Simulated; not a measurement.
# K2GeCl5, r2SCAN: a self-consistent calculation at fixed positions

Program: an electronic-structure code (development build), plane waves with its own PAW datasets. The cell is a crystal's, with a point defect. It was generated, and needn't be a real material.

## Input

Lengths are in Å, energies in eV and positions fractional. Keys for the starting density, mixing and convergence are left out.

```yaml
crystal:
  lattice:
    - [0.12411, 4.900859, 5.047119]
    - [5.083797, 0.058833, 5.112396]
    - [4.838968, 4.721306, 0.303662]
  atoms:
    - { symbol: K, position: [0.262436, 0.220224, 0.255145] }
    - { symbol: K, position: [0.761228, 0.732389, 0.729854] }
    - { symbol: Ge, position: [0.000278, 0.009479, 0.99566] }
    - { symbol: Cl, position: [0.789823, 0.217362, 0.224869] }
    - { symbol: Cl, position: [0.211759, 0.793982, 0.215294] }
    - { symbol: Cl, position: [0.201112, 0.819781, 0.7823] }
    - { symbol: Cl, position: [0.199023, 0.220968, 0.782986] }
    - { symbol: Cl, position: [0.801167, 0.772475, 0.204682] }
kpoints:
  mp_grid: { grid: [3, 3, 4], shift: [0.0, 0.0, 0.5] }
magnetization:
  spin_polarized: false
scf:
  occupations: { method: fermi_dirac }
  lower_state_search: "off"
hamiltonian:
  pseudopotentials: { kind: paw }
  xc: r2scan
total_charge: 1
basis:
  ecutwfc: 500
```

## Result

- Free energy: -12818.3469 eV per cell, -1602.2934 eV per atom (its zero depends on the PAW datasets)
- Energy extrapolated to zero smearing: -12818.3469 eV per cell
- Valence electrons: 66
- k-points at the start of the run: 18
- Spin: not polarised

Electrons near each atom are the smooth valence density's integral over a sphere (radii in Å: K 1.40, Ge 1.40, Cl 1.28). The spheres may overlap, only waves up to 11 Å⁻¹ are summed, and the values aren't ionic charges.

| Atom | Electrons |
|---|---|
| K 1 | 7.77 |
| K 2 | 7.78 |
| Ge 3 | 14.38 |
| Cl 4 | 6.30 |
| Cl 5 | 6.41 |
| Cl 6 | 6.47 |
| Cl 7 | 6.42 |
| Cl 8 | 6.29 |

Long-wave Fourier components of the smooth valence density, as its integral over the cell times exp(-iG·r), in electrons:

| h k l | d, Å | Re | Im |
|---|---|---|---|
| 1 1 1 | 5.801 | 19.2 | -6.41 |
| 0 1 0 | 5.709 | 19.8 | 4.76 |
| 1 0 0 | 5.617 | 20.2 | -5.68 |
| 0 0 1 | 5.343 | 16.8 | -5.40 |
| 1 1 0 | 4.913 | 4.45 | -3.09 |
| 0 1 1 | 4.888 | 4.91 | -1.40 |
| 1 0 1 | 4.776 | 14.6 | -1.23 |
| 1 2 1 | 3.604 | 10.6 | 2.81 |
| 2 1 1 | 3.514 | 19.0 | -2.82 |
| 1 -1 0 | 3.464 | 19.0 | -5.28 |
| 1 1 2 | 3.370 | 17.8 | 1.85 |
| 0 1 -1 | 3.341 | 17.9 | 1.64 |
| 1 0 -1 | 3.340 | 11.0 | -1.68 |
| 2 2 1 | 3.053 | 7.00 | -5.31 |

This state isn't known to be the ground state.
